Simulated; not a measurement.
# Pt6Sn6K2, r2SCAN: a self-consistent calculation at fixed positions

Program: an electronic-structure code (development build), plane waves with its own PAW datasets. The cell is a known structure type with other elements put in, at an estimated volume. It was generated, and needn't be a real material.

## Input

Lengths are in Å, energies in eV and positions fractional. Keys for the starting density, mixing and convergence are left out.

```yaml
crystal:
  lattice:
    - [4.581463, 0.0, 0.0]
    - [0.0, 7.527364, 0.0]
    - [0.0, 0.0, 9.111523]
  atoms:
    - { symbol: Pt, position: [0.25, 0.25, 0.07099] }
    - { symbol: Pt, position: [0.75, 0.75, 0.92901] }
    - { symbol: Pt, position: [0.25, 0.53952, 0.5809] }
    - { symbol: Pt, position: [0.25, 0.96048, 0.5809] }
    - { symbol: Pt, position: [0.75, 0.46048, 0.4191] }
    - { symbol: Pt, position: [0.75, 0.03952, 0.4191] }
    - { symbol: Sn, position: [0.25, 0.25, 0.386] }
    - { symbol: Sn, position: [0.75, 0.75, 0.614] }
    - { symbol: Sn, position: [0.25, 0.5466, 0.87845] }
    - { symbol: Sn, position: [0.25, 0.9534, 0.87845] }
    - { symbol: Sn, position: [0.75, 0.4534, 0.12155] }
    - { symbol: Sn, position: [0.75, 0.0466, 0.12155] }
    - { symbol: K, position: [0.25, 0.75, 0.2598] }
    - { symbol: K, position: [0.75, 0.25, 0.7402] }
kpoints:
  mp_grid: { grid: [4, 3, 2], shift: [0.5, 0.0, 0.0] }
magnetization:
  spin_polarized: false
scf:
  occupations: { method: fermi_dirac }
  lower_state_search: "off"
hamiltonian:
  pseudopotentials: { kind: paw }
  xc: r2scan
basis:
  ecutwfc: 500
```

## Result

- Free energy: -114544.1751 eV per cell, -8181.7268 eV per atom (its zero depends on the PAW datasets)
- Energy extrapolated to zero smearing: -114544.0735 eV per cell
- Valence electrons: 210
- k-points at the start of the run: 8
- Spin: not polarised

Electrons near each atom are the smooth valence density's integral over a sphere (radii in Å: Pt 1.40, Sn 1.40, K 1.40). The spheres may overlap, only waves up to 11 Å⁻¹ are summed, and the values aren't ionic charges.

| Atom | Electrons |
|---|---|
| Pt 1 | 17.05 |
| Pt 2 | 17.05 |
| Pt 3 | 17.00 |
| Pt 4 | 17.00 |
| Pt 5 | 17.00 |
| Pt 6 | 17.00 |
| Sn 7 | 12.24 |
| Sn 8 | 12.24 |
| Sn 9 | 12.27 |
| Sn 10 | 12.27 |
| Sn 11 | 12.27 |
| Sn 12 | 12.27 |
| K 13 | 7.88 |
| K 14 | 7.88 |

Long-wave Fourier components of the smooth valence density, as its integral over the cell times exp(-iG·r), in electrons:

| h k l | d, Å | Re | Im |
|---|---|---|---|
| 0 0 1 | 9.111 | -11.8 | 0.00 |
| 0 1 1 | 5.803 | -31.0 | 0.00 |
| 0 1 -1 | 5.803 | 31.0 | 0.00 |
| 0 0 2 | 4.556 | 39.7 | 0.00 |
| 1 0 1 | 4.093 | 17.0 | 0.00 |
| 1 0 -1 | 4.093 | -17.0 | 0.00 |
| 1 1 0 | 3.914 | -9.62 | 0.00 |
| 1 -1 0 | 3.914 | 9.62 | 0.00 |
| 0 1 2 | 3.897 | -3.04 | 0.00 |
| 0 1 -2 | 3.897 | 3.04 | 0.00 |
| 0 2 0 | 3.764 | 20.6 | 0.00 |
| 1 1 1 | 3.596 | -12.5 | 0.00 |
| 1 1 -1 | 3.596 | -12.5 | 0.00 |
| 1 -1 1 | 3.596 | 12.5 | 0.00 |

This state isn't known to be the ground state.
